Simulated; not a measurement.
# Pb2Pd4Hf2Se8, a composed functional: a self-consistent calculation at fixed positions

Program: an electronic-structure code (development build), plane waves with its own PAW datasets. The cell is a known structure type with other elements put in, at an estimated volume. It was generated, and needn't be a real material.

## Input

Lengths are in Å, energies in eV and positions fractional. Keys for the starting density, mixing and convergence are left out.

```yaml
crystal:
  lattice:
    - [0.0, 8.094857, 0.0]
    - [7.619026, -4.047429, 0.0]
    - [2.182516, 0.0, -6.29528]
  atoms:
    - { symbol: Pb, position: [0.62245, 0.0, 0.75] }
    - { symbol: Pb, position: [0.37755, 0.0, 0.25] }
    - { symbol: Pd, position: [0.62211, 0.4962, 0.77141] }
    - { symbol: Pd, position: [0.12591, 0.5038, 0.72859] }
    - { symbol: Pd, position: [0.37789, 0.5038, 0.22859] }
    - { symbol: Pd, position: [0.87409, 0.4962, 0.27141] }
    - { symbol: Hf, position: [0.12311, 0.0, 0.75] }
    - { symbol: Hf, position: [0.87689, 0.0, 0.25] }
    - { symbol: Se, position: [0.20173, 0.19744, 0.99644] }
    - { symbol: Se, position: [0.00429, 0.80256, 0.50356] }
    - { symbol: Se, position: [0.79827, 0.80256, 0.00356] }
    - { symbol: Se, position: [0.99571, 0.19744, 0.49644] }
    - { symbol: Se, position: [0.45103, 0.21746, 0.5331] }
    - { symbol: Se, position: [0.23357, 0.78254, 0.9669] }
    - { symbol: Se, position: [0.54897, 0.78254, 0.4669] }
    - { symbol: Se, position: [0.76643, 0.21746, 0.0331] }
kpoints:
  mp_grid: { grid: [3, 3, 3], shift: [0.0, 0.0, 0.0] }
magnetization:
  spin_polarized: false
scf:
  occupations: { method: fermi_dirac }
  lower_state_search: "off"
hamiltonian:
  pseudopotentials: { kind: paw }
  xc: { exchange: { b88: 0.46, rpbe: 0.54 }, correlation: pbesol }
basis:
  ecutwfc: 420
```

## Result

- Free energy: -127269.7715 eV per cell, -7954.3607 eV per atom (its zero depends on the PAW datasets)
- Energy extrapolated to zero smearing: -127269.5269 eV per cell
- Valence electrons: 280
- k-points at the start of the run: 10
- Spin: not polarised

Electrons near each atom are the smooth valence density's integral over a sphere (radii in Å: Pb 1.40, Pd 1.40, Hf 1.40, Se 1.40). The spheres may overlap, only waves up to 11 Å⁻¹ are summed, and the values aren't ionic charges.

| Atom | Electrons |
|---|---|
| Pb 1 | 11.94 |
| Pb 2 | 11.94 |
| Pd 3 | 16.87 |
| Pd 4 | 16.87 |
| Pd 5 | 16.87 |
| Pd 6 | 16.87 |
| Hf 7 | 24.20 |
| Hf 8 | 24.20 |
| Se 9 | 15.15 |
| Se 10 | 15.15 |
| Se 11 | 15.15 |
| Se 12 | 15.15 |
| Se 13 | 15.07 |
| Se 14 | 15.07 |
| Se 15 | 15.07 |
| Se 16 | 15.07 |

Long-wave Fourier components of the smooth valence density, as its integral over the cell times exp(-iG·r), in electrons:

| h k l | d, Å | Re | Im |
|---|---|---|---|
| 0 1 0 | 7.199 | 37.1 | 0.00 |
| 1 -1 0 | 7.056 | 29.2 | 0.00 |
| 1 0 0 | 7.056 | 29.2 | 0.00 |
| 1 0 1 | 5.124 | 27.6 | 0.00 |
| 1 -1 -1 | 5.124 | -27.6 | 0.00 |
| 1 -1 1 | 4.362 | 20.2 | 0.00 |
| 1 0 -1 | 4.362 | -20.2 | 0.00 |
| 1 -2 0 | 4.128 | 18.1 | 0.00 |
| 1 1 0 | 4.128 | 18.1 | 0.00 |
| 2 -1 0 | 4.047 | -5.63 | 0.00 |
| 1 -2 -1 | 4.009 | -22.4 | 0.00 |
| 1 1 1 | 4.009 | 22.4 | 0.00 |
| 0 2 0 | 3.599 | 26.4 | 0.00 |
| 2 -2 0 | 3.528 | 2.46 | 0.00 |

This state isn't known to be the ground state.
